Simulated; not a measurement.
# Au4Ba2P8, a composed functional: a self-consistent calculation at fixed positions

Program: an electronic-structure code (development build), plane waves with its own PAW datasets. The cell is a slab in vacuum. It was generated, and needn't be a real material.

## Input

Lengths are in Å, energies in eV and positions fractional. Keys for the starting density, mixing and convergence are left out.

```yaml
crystal:
  lattice:
    - [5.404321, 0.0, 0.0]
    - [1.984916, 10.990254, 0.0]
    - [0.0, 0.0, 21.26423056]
  atoms:
    - { symbol: Au, position: [0.99236, 0.487785, 0.57969994] }
    - { symbol: Au, position: [0.206366, 0.865919, 0.50161245] }
    - { symbol: Au, position: [0.545739, 0.339071, 0.55864716] }
    - { symbol: Au, position: [0.994099, 0.064297, 0.39973231] }
    - { symbol: Ba, position: [0.096259, 0.172269, 0.53990358] }
    - { symbol: Ba, position: [0.424103, 0.657681, 0.60026769] }
    - { symbol: P, position: [0.61679, 0.56786, 0.45320628] }
    - { symbol: P, position: [0.003983, 0.548639, 0.47581141] }
    - { symbol: P, position: [0.816955, 0.840627, 0.54418674] }
    - { symbol: P, position: [0.605504, 0.875913, 0.45699897] }
    - { symbol: P, position: [0.568069, 0.373326, 0.453495] }
    - { symbol: P, position: [0.183177, 0.381991, 0.42585711] }
    - { symbol: P, position: [0.687984, 0.996953, 0.59797661] }
    - { symbol: P, position: [0.589716, 0.063035, 0.4459211] }
kpoints:
  mp_grid: { grid: [4, 2, 1], shift: [0.5, 0.5, 0.0] }
magnetization:
  spin_polarized: false
scf:
  occupations: { method: fermi_dirac }
  lower_state_search: "off"
hamiltonian:
  pseudopotentials: { kind: paw }
  xc: { exchange: { pbe: 0.31, slater: 0.69 }, correlation: pbe }
efield:
  axis: 3
  dipole_correction: true
  amplitude: 0.226
basis:
  ecutwfc: 420
```

## Result

- Free energy: -68924.6304 eV per cell, -4923.1879 eV per atom (its zero depends on the PAW datasets)
- Energy extrapolated to zero smearing: -68924.4928 eV per cell
- Valence electrons: 136
- k-points at the start of the run: 4
- Spin: not polarised

Electrons near each atom are the smooth valence density's integral over a sphere (radii in Å: Au 1.40, Ba 1.40, P 1.39). The spheres may overlap, only waves up to 11 Å⁻¹ are summed, and the values aren't ionic charges.

| Atom | Electrons |
|---|---|
| Au 1 | 17.84 |
| Au 2 | 17.93 |
| Au 3 | 17.85 |
| Au 4 | 17.70 |
| Ba 5 | 7.32 |
| Ba 6 | 7.32 |
| P 7 | 4.56 |
| P 8 | 4.80 |
| P 9 | 4.90 |
| P 10 | 4.83 |
| P 11 | 4.80 |
| P 12 | 4.54 |
| P 13 | 4.33 |
| P 14 | 4.50 |

Long-wave Fourier components of the smooth valence density, as its integral over the cell times exp(-iG·r), in electrons:

| h k l | d, Å | Re | Im |
|---|---|---|---|
| 0 0 1 | 21.264 | -122 | 8.29 |
| 0 1 0 | 10.990 | -0.12 | -8.64 |
| 0 0 2 | 10.632 | 85.6 | -14.7 |
| 0 1 1 | 9.763 | -2.51 | -11.3 |
| 0 1 -1 | 9.763 | 3.07 | 25.0 |
| 0 1 2 | 7.641 | 2.53 | 27.6 |
| 0 1 -2 | 7.641 | -2.98 | -31.7 |
| 0 0 3 | 7.088 | -40.7 | 18.1 |
| 0 1 3 | 5.957 | -0.09 | -35.4 |
| 0 1 -3 | 5.957 | -2.27 | 26.1 |
| 0 2 0 | 5.495 | 22.3 | 16.6 |
| 0 2 1 | 5.320 | -26.0 | -22.3 |
| 0 2 -1 | 5.320 | -10.2 | -14.1 |
| 1 0 0 | 5.318 | 14.1 | -5.02 |

This state isn't known to be the ground state.
